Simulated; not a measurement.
# P3Li4S16Zn4, r2SCAN: a self-consistent calculation at fixed positions

Program: an electronic-structure code (development build), plane waves with its own PAW datasets. The cell is a crystal's, with a point defect. It was generated, and needn't be a real material.

## Input

Lengths are in Å, energies in eV and positions fractional. Keys for the starting density, mixing and convergence are left out.

```yaml
crystal:
  lattice:
    - [-2.881986, 8.62639, 4.591812]
    - [8.578774, -2.771399, 4.347606]
    - [2.903566, 2.792979, -4.418634]
  atoms:
    - { symbol: P, position: [0.375935, 0.126343, 0.001436] }
    - { symbol: P, position: [0.873341, 0.123931, 0.504666] }
    - { symbol: P, position: [0.876368, 0.623246, 0.99183] }
    - { symbol: Li, position: [0.247871, 0.246373, 0.502168] }
    - { symbol: Li, position: [0.250129, 0.755336, 0.002606] }
    - { symbol: Li, position: [0.746121, 0.244465, 0.992888] }
    - { symbol: Li, position: [0.751209, 0.752643, 0.495634] }
    - { symbol: S, position: [0.207362, 0.462258, 0.399444] }
    - { symbol: S, position: [0.21242, 0.96561, 0.8982] }
    - { symbol: S, position: [0.699808, 0.462739, 0.896158] }
    - { symbol: S, position: [0.70714, 0.960189, 0.404316] }
    - { symbol: S, position: [0.038236, 0.072381, 0.376291] }
    - { symbol: S, position: [0.038046, 0.568367, 0.877777] }
    - { symbol: S, position: [0.536531, 0.068859, 0.880841] }
    - { symbol: S, position: [0.536433, 0.571067, 0.380763] }
    - { symbol: S, position: [0.42689, 0.169133, 0.340389] }
    - { symbol: S, position: [0.424496, 0.670025, 0.836487] }
    - { symbol: S, position: [0.927854, 0.174514, 0.840786] }
    - { symbol: S, position: [0.926738, 0.675115, 0.331581] }
    - { symbol: S, position: [0.327391, 0.294938, 0.899659] }
    - { symbol: S, position: [0.325659, 0.791994, 0.38356] }
    - { symbol: S, position: [0.82414, 0.289524, 0.393372] }
    - { symbol: S, position: [0.831368, 0.795204, 0.893648] }
    - { symbol: Zn, position: [0.004308, 0.002323, 0.999294] }
    - { symbol: Zn, position: [0.997964, 0.50383, 0.500631] }
    - { symbol: Zn, position: [0.49568, 0.997075, 0.491444] }
    - { symbol: Zn, position: [0.495761, 0.499009, 0.989568] }
kpoints:
  mp_grid: { grid: [2, 2, 3], shift: [0.0, 0.0, 0.5] }
magnetization:
  spin_polarized: false
scf:
  occupations: { method: fermi_dirac }
  lower_state_search: "off"
hamiltonian:
  pseudopotentials: { kind: paw }
  xc: r2scan
total_charge: 1
basis:
  ecutwfc: 500
```

## Result

- Free energy: -30910.7357 eV per cell, -1144.8421 eV per atom (its zero depends on the PAW datasets)
- Energy extrapolated to zero smearing: -30910.4983 eV per cell
- Valence electrons: 170
- k-points at the start of the run: 8
- Spin: not polarised

Electrons near each atom are the smooth valence density's integral over a sphere (radii in Å: P 1.39, Li 1.40, S 1.32, Zn 1.40). The spheres may overlap, only waves up to 11 Å⁻¹ are summed, and the values aren't ionic charges.

| Atom | Electrons |
|---|---|
| P 1 | 5.71 |
| P 2 | 5.63 |
| P 3 | 5.59 |
| Li 4 | 2.86 |
| Li 5 | 2.92 |
| Li 6 | 2.87 |
| Li 7 | 2.90 |
| S 8 | 4.95 |
| S 9 | 5.52 |
| S 10 | 5.43 |
| S 11 | 5.49 |
| S 12 | 5.45 |
| S 13 | 5.48 |
| S 14 | 5.47 |
| S 15 | 4.94 |
| S 16 | 5.50 |
| S 17 | 5.00 |
| S 18 | 5.50 |
| S 19 | 5.47 |
| S 20 | 5.55 |
| S 21 | 4.99 |
| S 22 | 5.52 |
| S 23 | 5.53 |
| Zn 24 | 11.43 |
| Zn 25 | 11.40 |
| Zn 26 | 11.44 |
| Zn 27 | 11.50 |

Long-wave Fourier components of the smooth valence density, as its integral over the cell times exp(-iG·r), in electrons:

| h k l | d, Å | Re | Im |
|---|---|---|---|
| 1 0 0 | 9.740 | 2.77 | 2.02 |
| 0 1 0 | 9.589 | 3.52 | -2.99 |
| 1 -1 0 | 8.079 | 0.09 | -4.44 |
| 1 1 0 | 6.029 | -3.60 | -0.09 |
| 0 0 1 | 5.953 | 4.03 | 0.22 |
| 1 0 -1 | 5.291 | -1.99 | -3.31 |
| 0 1 -1 | 5.194 | -2.89 | 3.24 |
| 2 -1 0 | 4.948 | -2.26 | 1.83 |
| 0 1 1 | 4.932 | -1.92 | -0.02 |
| 1 0 1 | 4.891 | -2.77 | -3.11 |
| 1 -2 0 | 4.888 | -2.83 | 2.48 |
| 2 0 0 | 4.870 | 32.6 | 21.5 |
| 1 -1 -1 | 4.849 | 32.7 | -20.1 |
| 0 2 0 | 4.795 | 33.2 | -20.6 |

This state isn't known to be the ground state.
